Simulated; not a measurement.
# Fe4Sm2, HSE06: a self-consistent calculation at fixed positions

Program: an electronic-structure code (development build), plane waves with its own PAW datasets. The cell is a known structure type with other elements put in, at an estimated volume. It was generated, and needn't be a real material.

## Input

Lengths are in Å, energies in eV and positions fractional. Keys for the starting density, mixing and convergence are left out.

```yaml
crystal:
  lattice:
    - [0.0, 3.678954, 3.678954]
    - [3.678954, 0.0, 3.678954]
    - [3.678954, 3.678954, 0.0]
  atoms:
    - { symbol: Fe, position: [0.625, 0.625, 0.625] }
    - { symbol: Fe, position: [0.125, 0.625, 0.625] }
    - { symbol: Fe, position: [0.625, 0.625, 0.125] }
    - { symbol: Fe, position: [0.625, 0.125, 0.625] }
    - { symbol: Sm, position: [0.0, 0.0, 0.0] }
    - { symbol: Sm, position: [0.25, 0.25, 0.25] }
kpoints:
  mp_grid: { grid: [3, 3, 3], shift: [0, 0, 0] }
magnetization:
  spin_polarized: false
scf:
  occupations: { method: fermi_dirac }
hamiltonian:
  pseudopotentials: { kind: paw }
  xc: hse06
basis:
  ecutwfc: 420
```

## Result

The hybrid ran on the mesh above. Its free energy and density were then corrected to a 4×4×4 mesh, by adding the change that a PBE run showed between the two meshes.

- Free energy: -34388.2847 eV per cell, -5731.3808 eV per atom (its zero depends on the PAW datasets)
- Valence electrons: 96
- Spin: not polarised

Electrons near each atom are the smooth valence density's integral over a sphere (radii in Å: Fe 1.40, Sm 1.40). The spheres may overlap, only waves up to 11 Å⁻¹ are summed, and the values aren't ionic charges.

| Atom | Electrons |
|---|---|
| Fe 1 | 15.71 |
| Fe 2 | 15.71 |
| Fe 3 | 15.72 |
| Fe 4 | 15.71 |
| Sm 5 | 13.86 |
| Sm 6 | 13.86 |

Long-wave Fourier components of the smooth valence density, as its integral over the cell times exp(-iG·r), in electrons:

| h k l | d, Å | Re | Im |
|---|---|---|---|
| 0 0 1 | 4.248 | -7.59 | 7.59 |
| 0 1 0 | 4.248 | -7.61 | 7.61 |
| 1 0 0 | 4.248 | -7.61 | 7.61 |
| 1 1 1 | 4.248 | -7.60 | -7.60 |
| 0 1 -1 | 2.601 | 14.8 | 0.00 |
| 1 0 -1 | 2.601 | 14.8 | 0.00 |
| 1 1 2 | 2.601 | 14.8 | 0.00 |
| 1 -1 0 | 2.601 | 14.8 | 0.00 |
| 1 2 1 | 2.601 | 14.8 | 0.00 |
| 2 1 1 | 2.601 | 14.8 | 0.00 |
| 0 1 2 | 2.219 | 19.1 | 19.1 |
| 0 2 1 | 2.219 | 19.1 | 19.1 |
| 1 0 2 | 2.219 | 19.1 | 19.1 |
| 1 1 -1 | 2.219 | 19.1 | -19.1 |

This state isn't known to be the ground state.
